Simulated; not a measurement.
# Cr2F8Sr2, PBE: a self-consistent calculation at fixed positions

Program: an electronic-structure code (development build), plane waves with its own PAW datasets. The cell is strained, with displaced atoms. It was generated, and needn't be a real material.

## Input

Lengths are in Å, energies in eV and positions fractional. Keys for the starting density, mixing and convergence are left out.

```yaml
crystal:
  lattice:
    - [-0.008354, 5.649157, 0.00967]
    - [5.634483, -0.008354, 0.00636]
    - [2.806943, 2.811094, -5.428971]
  atoms:
    - { symbol: Cr, position: [0.501712, 0.003786, 0.995238] }
    - { symbol: Cr, position: [0.997542, 0.495693, 0.002859] }
    - { symbol: F, position: [0.810763, 0.302574, 0.749302] }
    - { symbol: F, position: [0.301363, 0.441229, 0.75781] }
    - { symbol: F, position: [0.444947, 0.947256, 0.752367] }
    - { symbol: F, position: [0.944482, 0.804288, 0.74665] }
    - { symbol: F, position: [0.693003, 0.548814, 0.253265] }
    - { symbol: F, position: [0.195564, 0.690167, 0.245978] }
    - { symbol: F, position: [0.054211, 0.191849, 0.251944] }
    - { symbol: F, position: [0.557045, 0.061333, 0.245845] }
    - { symbol: Sr, position: [0.247443, 0.25054, 0.5051] }
    - { symbol: Sr, position: [0.749665, 0.752331, 0.499515] }
kpoints:
  mp_grid: { grid: [4, 4, 4], shift: [0.5, 0.0, 0.0] }
magnetization:
  spin_polarized: false
scf:
  occupations: { method: fermi_dirac }
  lower_state_search: "off"
hamiltonian:
  pseudopotentials: { kind: paw }
  xc: pbe
basis:
  ecutwfc: 420
```

## Result

- Free energy: -20320.0974 eV per cell, -1693.3414 eV per atom (its zero depends on the PAW datasets)
- Energy extrapolated to zero smearing: -20319.6273 eV per cell
- Valence electrons: 104
- k-points at the start of the run: 32
- Spin: not polarised

Electrons near each atom are the smooth valence density's integral over a sphere (radii in Å: Cr 1.40, F 0.96, Sr 1.40). The spheres may overlap, only waves up to 11 Å⁻¹ are summed, and the values aren't ionic charges.

| Atom | Electrons |
|---|---|
| Cr 1 | 13.46 |
| Cr 2 | 13.44 |
| F 3 | 6.73 |
| F 4 | 6.73 |
| F 5 | 6.73 |
| F 6 | 6.72 |
| F 7 | 6.73 |
| F 8 | 6.72 |
| F 9 | 6.73 |
| F 10 | 6.72 |
| Sr 11 | 8.09 |
| Sr 12 | 8.07 |

Long-wave Fourier components of the smooth valence density, as its integral over the cell times exp(-iG·r), in electrons:

| h k l | d, Å | Re | Im |
|---|---|---|---|
| 0 0 1 | 5.437 | 9.47 | 0.34 |
| 1 0 0 | 5.020 | 0.41 | 0.26 |
| 0 1 0 | 5.007 | 0.00 | -1.36 |
| 1 0 1 | 5.006 | -0.14 | -0.43 |
| 0 1 1 | 4.998 | -0.13 | 0.30 |
| 1 -1 0 | 3.995 | -18.3 | 0.30 |
| 1 1 1 | 3.983 | -18.0 | -0.89 |
| 1 -1 -1 | 3.221 | -29.6 | 0.07 |
| 1 1 0 | 3.220 | -29.5 | 0.24 |
| 1 -1 1 | 3.218 | -30.2 | 0.23 |
| 1 1 2 | 3.207 | -29.1 | -0.48 |
| 1 0 -1 | 3.055 | -0.79 | -0.18 |
| 0 1 -1 | 3.051 | -0.04 | -1.32 |
| 1 0 2 | 3.046 | -0.16 | -0.99 |

This state isn't known to be the ground state.
